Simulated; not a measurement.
# Mo2Ta2N2, a composed functional: a self-consistent calculation at fixed positions

Program: an electronic-structure code (development build), plane waves with its own PAW datasets. The cell matches entry 1525430 of the Crystallography Open Database, at 0.994 times its volume per atom.

## Input

Lengths are in Å, energies in eV and positions fractional. Keys for the starting density, mixing and convergence are left out.

```yaml
crystal:
  lattice:
    - [3.07472694, 0.0, 0.0]
    - [0.0, 3.07472694, 0.0]
    - [0.0, 0.0, 7.78411883]
  atoms:
    - { symbol: Mo, position: [0.0, 0.5, 0.9] }
    - { symbol: Mo, position: [0.5, 0.0, 0.1] }
    - { symbol: Ta, position: [0.0, 0.5, 0.335] }
    - { symbol: Ta, position: [0.5, 0.0, 0.665] }
    - { symbol: "N", position: [0.0, 0.5, 0.617] }
    - { symbol: "N", position: [0.5, 0.0, 0.383] }
kpoints:
  mp_grid: { grid: [6, 6, 3], shift: [0.0, 0.0, 0.0] }
magnetization:
  spin_polarized: false
scf:
  occupations: { method: fermi_dirac, width: 0.147 }
  lower_state_search: "off"
hamiltonian:
  pseudopotentials: { kind: paw }
  xc: { exchange: rpbe, correlation: none }
basis:
  ecutwfc: 420
```

## Result

- Free energy: -30215.4704 eV per cell, -5035.9117 eV per atom (its zero depends on the PAW datasets)
- Energy extrapolated to zero smearing: -30215.3960 eV per cell
- Valence electrons: 64
- k-points at the start of the run: 20
- Spin: not polarised

Electrons near each atom are the smooth valence density's integral over a sphere (radii in Å: Mo 1.40, Ta 1.40, N 1.02). The spheres may overlap, only waves up to 11 Å⁻¹ are summed, and the values aren't ionic charges.

| Atom | Electrons |
|---|---|
| Mo 1 | 13.01 |
| Mo 2 | 13.01 |
| Ta 3 | 11.53 |
| Ta 4 | 11.53 |
| N 5 | 5.15 |
| N 6 | 5.15 |

Long-wave Fourier components of the smooth valence density, as its integral over the cell times exp(-iG·r), in electrons:

| h k l | d, Å | Re | Im |
|---|---|---|---|
| 0 0 1 | 7.784 | 1.88 | 0.00 |
| 0 0 2 | 3.892 | -1.35 | 0.00 |
| 0 1 1 | 2.860 | 0.00 | -2.31 |
| 0 1 -1 | 2.860 | 0.00 | 2.31 |
| 1 0 1 | 2.860 | 0.00 | 2.31 |
| 1 0 -1 | 2.860 | 0.00 | -2.31 |
| 0 0 3 | 2.595 | 10.1 | 0.00 |
| 0 1 2 | 2.413 | 0.00 | -14.2 |
| 0 1 -2 | 2.413 | 0.00 | 14.2 |
| 1 0 2 | 2.413 | 0.00 | 14.2 |
| 1 0 -2 | 2.413 | 0.00 | -14.2 |
| 1 1 0 | 2.174 | -23.0 | 0.00 |
| 1 -1 0 | 2.174 | -23.0 | 0.00 |
| 1 1 1 | 2.094 | -0.27 | 0.00 |

This state isn't known to be the ground state.
